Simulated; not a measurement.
# Fe2O4, r2SCAN: a self-consistent calculation at fixed positions

Program: an electronic-structure code (development build), plane waves with its own PAW datasets. The cell is a known structure type with other elements put in, at an estimated volume. It was generated, and needn't be a real material.

## Input

Lengths are in Å, energies in eV and positions fractional. Keys for the starting density, mixing and convergence are left out.

```yaml
crystal:
  lattice:
    - [4.60545824, 0.0, 0.0]
    - [0.0, 4.60545824, 0.0]
    - [0.0, 0.0, 3.0274057]
  atoms:
    - { symbol: Fe, position: [0.0, 0.0, 0.0], spin: 4.0 }
    - { symbol: Fe, position: [0.5, 0.5, 0.5], spin: 4.0 }
    - { symbol: O, position: [0.304, 0.304, 0.0] }
    - { symbol: O, position: [0.696, 0.696, 0.0] }
    - { symbol: O, position: [0.804, 0.196, 0.5] }
    - { symbol: O, position: [0.196, 0.804, 0.5] }
kpoints:
  mp_grid: { grid: [4, 4, 6], shift: [0.5, 0.5, 0.5] }
magnetization:
  spin_polarized: true
scf:
  occupations: { method: fermi_dirac }
hamiltonian:
  pseudopotentials: { kind: paw }
  xc: r2scan
basis:
  ecutwfc: 500
```

## Result

- Free energy: -11243.3230 eV per cell, -1873.8872 eV per atom (its zero depends on the PAW datasets)
- Energy extrapolated to zero smearing: -11243.3024 eV per cell
- Valence electrons: 56
- k-points at the start of the run: 9
- Spin: collinear
- Total spin moment of the cell: about 8.0 μB

Electrons near each atom are the smooth valence density's integral over a sphere (radii in Å: Fe 1.40, O 0.95). The spheres may overlap, only waves up to 11 Å⁻¹ are summed, and the values aren't ionic charges. The spin moments are the program's own, from other spheres that don't overlap.

| Atom | Electrons | Spin moment, μB |
|---|---|---|
| Fe 1 | 15.96 | 3.38 |
| Fe 2 | 15.96 | 3.38 |
| O 3 | 5.63 | 0.16 |
| O 4 | 5.63 | 0.16 |
| O 5 | 5.63 | 0.16 |
| O 6 | 5.63 | 0.16 |

Long-wave Fourier components of the smooth valence density, as its integral over the cell times exp(-iG·r), in electrons:

| h k l | d, Å | Re | Im |
|---|---|---|---|
| 1 1 0 | 3.257 | 25.1 | 0.00 |
| 1 -1 0 | 3.257 | 25.1 | 0.00 |
| 0 1 1 | 2.530 | 14.8 | 0.00 |
| 0 1 -1 | 2.530 | 14.8 | 0.00 |
| 1 0 1 | 2.530 | 14.8 | 0.00 |
| 1 0 -1 | 2.530 | 14.8 | 0.00 |
| 0 2 0 | 2.303 | 7.76 | 0.00 |
| 2 0 0 | 2.303 | 7.76 | 0.00 |
| 1 1 1 | 2.217 | -12.2 | 0.00 |
| 1 1 -1 | 2.217 | -12.2 | 0.00 |
| 1 -1 1 | 2.217 | 12.2 | 0.00 |
| 1 -1 -1 | 2.217 | 12.2 | 0.00 |
| 1 2 0 | 2.060 | 7.40 | 0.00 |
| 1 -2 0 | 2.060 | -7.40 | 0.00 |

This state isn't known to be the ground state.
